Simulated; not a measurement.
# CdHgO2, PBEsol: a self-consistent calculation at fixed positions

Program: an electronic-structure code (development build), plane waves with its own PAW datasets. The cell is strained, with displaced atoms. It was generated, and needn't be a real material.

## Input

Lengths are in Å, energies in eV and positions fractional. Keys for the starting density, mixing and convergence are left out.

```yaml
crystal:
  lattice:
    - [3.109714, 1.717416, 0.027466]
    - [3.090989, -1.685233, -0.013326]
    - [0.12104, -0.068719, -5.704237]
  atoms:
    - { symbol: Cd, position: [0.007293, 0.996994, 0.000686] }
    - { symbol: Hg, position: [0.500683, 0.49604, 0.495234] }
    - { symbol: O, position: [0.318102, 0.351818, 0.214071] }
    - { symbol: O, position: [0.670128, 0.665792, 0.794917] }
kpoints:
  mp_grid: { grid: [6, 6, 3], shift: [0.0, 0.5, 0.0] }
magnetization:
  spin_polarized: false
scf:
  occupations: { method: cold, width: 0.0333 }
  lower_state_search: "off"
hamiltonian:
  pseudopotentials: { kind: paw }
  xc: pbesol
basis:
  ecutwfc: 420
```

## Result

- Free energy: -22971.4305 eV per cell, -5742.8576 eV per atom (its zero depends on the PAW datasets)
- Energy extrapolated to zero smearing: -22971.4305 eV per cell
- Valence electrons: 52
- k-points at the start of the run: 54
- Spin: not polarised

Electrons near each atom are the smooth valence density's integral over a sphere (radii in Å: Cd 1.40, Hg 1.40, O 0.95). The spheres may overlap, only waves up to 11 Å⁻¹ are summed, and the values aren't ionic charges.

| Atom | Electrons |
|---|---|
| Cd 1 | 18.70 |
| Hg 2 | 18.87 |
| O 3 | 5.63 |
| O 4 | 5.58 |

Long-wave Fourier components of the smooth valence density, as its integral over the cell times exp(-iG·r), in electrons:

| h k l | d, Å | Re | Im |
|---|---|---|---|
| 0 0 1 | 5.703 | 3.18 | -0.66 |
| 1 1 0 | 3.100 | 21.9 | -0.03 |
| 1 0 0 | 2.996 | -2.96 | -0.71 |
| 0 1 0 | 2.968 | -3.82 | 0.21 |
| 0 0 2 | 2.852 | 17.4 | 1.02 |
| 1 1 1 | 2.746 | 7.09 | -1.25 |
| 1 1 -1 | 2.702 | -6.71 | -0.25 |
| 0 1 1 | 2.666 | 15.9 | 1.43 |
| 1 0 -1 | 2.666 | 29.6 | -0.50 |
| 1 0 1 | 2.640 | 15.4 | -0.40 |
| 0 1 -1 | 2.601 | 28.3 | 0.08 |
| 1 1 2 | 2.119 | 24.2 | -0.09 |
| 0 1 2 | 2.088 | 1.89 | -0.66 |
| 1 1 -2 | 2.079 | 18.1 | -0.51 |

This state isn't known to be the ground state.
